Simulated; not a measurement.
# As2Zn2CuO8, a composed functional: a self-consistent calculation at fixed positions

Program: an electronic-structure code (development build), plane waves with its own PAW datasets. The cell matches entry 1524665 of the Crystallography Open Database, at 0.983 times its volume per atom.

## Input

Lengths are in Å, energies in eV and positions fractional. Keys for the starting density, mixing and convergence are left out.

```yaml
crystal:
  lattice:
    - [5.062272, 0.0, 0.0]
    - [0.378497, 6.645146, 0.0]
    - [-1.982995, -1.707314, 4.577966]
  atoms:
    - { symbol: As, position: [0.8647, 0.2761, 0.138] }
    - { symbol: As, position: [0.1353, 0.7239, 0.862] }
    - { symbol: Zn, position: [0.2303, 0.1857, 0.7357] }
    - { symbol: Zn, position: [0.7697, 0.8143, 0.2643] }
    - { symbol: Cu, position: [0.5, 0.5, 0.5] }
    - { symbol: O, position: [0.6336, 0.1554, 0.7986] }
    - { symbol: O, position: [0.3664, 0.8446, 0.2014] }
    - { symbol: O, position: [0.1838, 0.3332, 0.129] }
    - { symbol: O, position: [0.8162, 0.6668, 0.871] }
    - { symbol: O, position: [0.733, 0.5045, 0.2921] }
    - { symbol: O, position: [0.267, 0.4955, 0.7079] }
    - { symbol: O, position: [0.9082, 0.1212, 0.3429] }
    - { symbol: O, position: [0.0918, 0.8788, 0.6571] }
kpoints:
  mp_grid: { grid: [4, 3, 4], shift: [0.0, 0.0, 0.5] }
magnetization:
  spin_polarized: false
scf:
  occupations: { method: fermi_dirac }
  lower_state_search: "off"
hamiltonian:
  pseudopotentials: { kind: paw }
  xc: { exchange: r2scan, correlation: pbe }
basis:
  ecutwfc: 500
```

## Result

- Free energy: -27555.2679 eV per cell, -2119.6360 eV per atom (its zero depends on the PAW datasets)
- Energy extrapolated to zero smearing: -27555.2057 eV per cell
- Valence electrons: 121
- k-points at the start of the run: 24
- Spin: not polarised

Electrons near each atom are the smooth valence density's integral over a sphere (radii in Å: As 1.40, Zn 1.40, Cu 1.40, O 0.95). The spheres may overlap, only waves up to 11 Å⁻¹ are summed, and the values aren't ionic charges.

| Atom | Electrons |
|---|---|
| As 1 | 16.89 |
| As 2 | 16.89 |
| Zn 3 | 11.57 |
| Zn 4 | 11.57 |
| Cu 5 | 18.95 |
| O 6 | 5.85 |
| O 7 | 5.85 |
| O 8 | 5.83 |
| O 9 | 5.83 |
| O 10 | 5.88 |
| O 11 | 5.88 |
| O 12 | 5.88 |
| O 13 | 5.88 |

Long-wave Fourier components of the smooth valence density, as its integral over the cell times exp(-iG·r), in electrons:

| h k l | d, Å | Re | Im |
|---|---|---|---|
| 0 1 0 | 6.226 | -15.7 | 0.00 |
| 1 0 0 | 4.674 | 6.72 | 0.00 |
| 0 0 1 | 4.578 | -0.95 | 0.00 |
| 0 1 -1 | 4.518 | 13.8 | 0.00 |
| 1 0 -1 | 4.155 | -10.6 | 0.00 |
| 1 1 -1 | 3.924 | 6.76 | 0.00 |
| 1 -1 0 | 3.898 | 14.4 | 0.00 |
| 1 1 0 | 3.596 | 16.5 | 0.00 |
| 0 1 1 | 3.194 | 6.17 | 0.00 |
| 0 2 -1 | 3.133 | -55.7 | 0.00 |
| 1 -1 -1 | 3.123 | -45.6 | 0.00 |
| 0 2 0 | 3.113 | -14.4 | 0.00 |
| 1 2 -1 | 2.845 | 20.1 | 0.00 |
| 1 -1 1 | 2.833 | -9.19 | 0.00 |

This state isn't known to be the ground state.
